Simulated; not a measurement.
# K3Au3Sb2, PBE: a self-consistent calculation at fixed positions

Program: an electronic-structure code (development build), plane waves with its own PAW datasets. The cell is strained, with displaced atoms. It was generated, and needn't be a real material.

## Input

Lengths are in Å, energies in eV and positions fractional. Keys for the starting density, mixing and convergence are left out.

```yaml
crystal:
  lattice:
    - [6.38958, 0.00434, -0.017612]
    - [-3.191032, 5.472539, 0.009503]
    - [-3.213921, 1.823664, 7.377573]
  atoms:
    - { symbol: K, position: [0.518099, 0.553538, 0.495092] }
    - { symbol: Au, position: [0.512047, 0.010832, 0.995455] }
    - { symbol: Au, position: [0.988125, 0.526274, 0.959858] }
    - { symbol: Au, position: [0.546291, 0.487384, 0.01417] }
    - { symbol: Sb, position: [0.199162, 0.77469, 0.738282] }
    - { symbol: Sb, position: [0.754043, 0.180092, 0.272556] }
    - { symbol: K, position: [0.061597, 0.884717, 0.221896] }
    - { symbol: K, position: [0.89921, 0.033222, 0.730266] }
kpoints:
  mp_grid: { grid: [4, 4, 3], shift: [0.5, 0.5, 0.0] }
magnetization:
  spin_polarized: false
scf:
  occupations: { method: fermi_dirac }
  lower_state_search: "off"
hamiltonian:
  pseudopotentials: { kind: paw }
  xc: pbe
basis:
  ecutwfc: 420
```

## Result

- Free energy: -57032.0842 eV per cell, -7129.0105 eV per atom (its zero depends on the PAW datasets)
- Energy extrapolated to zero smearing: -57032.0832 eV per cell
- Valence electrons: 114
- k-points at the start of the run: 24
- Spin: not polarised

Electrons near each atom are the smooth valence density's integral over a sphere (radii in Å: K 1.40, Au 1.40, Sb 1.40). The spheres may overlap, only waves up to 11 Å⁻¹ are summed, and the values aren't ionic charges.

| Atom | Electrons |
|---|---|
| K 1 | 7.80 |
| Au 2 | 17.93 |
| Au 3 | 18.01 |
| Au 4 | 17.75 |
| Sb 5 | 13.43 |
| Sb 6 | 13.25 |
| K 7 | 7.84 |
| K 8 | 7.87 |

Long-wave Fourier components of the smooth valence density, as its integral over the cell times exp(-iG·r), in electrons:

| h k l | d, Å | Re | Im |
|---|---|---|---|
| 0 0 1 | 7.369 | 41.4 | 3.20 |
| 1 -1 -1 | 5.357 | -21.0 | -8.79 |
| 1 0 0 | 5.351 | -5.99 | 10.0 |
| 0 1 0 | 5.314 | -3.08 | 6.92 |
| 1 0 -1 | 4.949 | -25.6 | -3.52 |
| 1 -1 0 | 4.925 | -23.5 | -8.94 |
| 0 1 1 | 4.906 | -26.8 | -3.84 |
| 1 -1 -2 | 3.913 | 7.17 | 7.12 |
| 1 0 1 | 3.897 | 7.15 | 10.8 |
| 0 1 -1 | 3.889 | 7.09 | 2.81 |
| 0 0 2 | 3.684 | 13.3 | 3.25 |
| 1 0 -2 | 3.459 | -28.1 | 0.56 |
| 1 -1 1 | 3.441 | -16.5 | -14.1 |
| 0 1 2 | 3.440 | -27.3 | -6.93 |

This state isn't known to be the ground state.
